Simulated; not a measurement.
# PbSe, a composed functional: a self-consistent calculation at fixed positions

Program: an electronic-structure code (development build), plane waves with its own PAW datasets. The cell matches entry 9008695 of the Crystallography Open Database, at 1.046 times its volume per atom.

## Input

Lengths are in Å, energies in eV and positions fractional. Keys for the starting density, mixing and convergence are left out.

```yaml
crystal:
  lattice:
    - [0.0, 3.10791892, 3.10791892]
    - [3.10791892, 0.0, 3.10791892]
    - [3.10791892, 3.10791892, 0.0]
  atoms:
    - { symbol: Pb, position: [0.0, 0.0, 0.0] }
    - { symbol: Se, position: [0.5, 0.5, 0.5] }
kpoints:
  mp_grid: { grid: [5, 5, 5], shift: [0.0, 0.0, 0.0] }
magnetization:
  spin_polarized: false
scf:
  occupations: { method: fermi_dirac }
  lower_state_search: "off"
hamiltonian:
  pseudopotentials: { kind: paw }
  xc: { exchange: { rpw86: 0.47, slater: 0.53 }, correlation: pbe }
basis:
  ecutwfc: 420
```

## Result

- Free energy: -17153.4316 eV per cell, -8576.7158 eV per atom (its zero depends on the PAW datasets)
- Energy extrapolated to zero smearing: -17153.4311 eV per cell
- Valence electrons: 30
- k-points at the start of the run: 10
- Spin: not polarised

Electrons near each atom are the smooth valence density's integral over a sphere (radii in Å: Pb 1.40, Se 1.40). The spheres may overlap, only waves up to 11 Å⁻¹ are summed, and the values aren't ionic charges.

| Atom | Electrons |
|---|---|
| Pb 1 | 11.85 |
| Se 2 | 14.91 |

Long-wave Fourier components of the smooth valence density, as its integral over the cell times exp(-iG·r), in electrons:

| h k l | d, Å | Re | Im |
|---|---|---|---|
| 0 1 0 | 3.589 | -3.35 | 0.00 |
| 1 0 0 | 3.589 | -3.35 | 0.00 |
| 1 1 1 | 3.589 | -3.35 | 0.00 |
| 0 0 1 | 3.589 | -3.35 | 0.00 |
| 0 1 1 | 3.108 | 18.8 | 0.00 |
| 1 0 1 | 3.108 | 18.8 | 0.00 |
| 1 1 0 | 3.108 | 18.8 | 0.00 |
| 1 2 1 | 2.198 | 13.5 | 0.00 |
| 2 1 1 | 2.198 | 13.5 | 0.00 |
| 0 1 -1 | 2.198 | 13.5 | 0.00 |
| 1 0 -1 | 2.198 | 13.5 | 0.00 |
| 1 1 2 | 2.198 | 13.5 | 0.00 |
| 1 -1 0 | 2.198 | 13.5 | 0.00 |
| 0 1 2 | 1.874 | -3.44 | 0.00 |

This state isn't known to be the ground state.
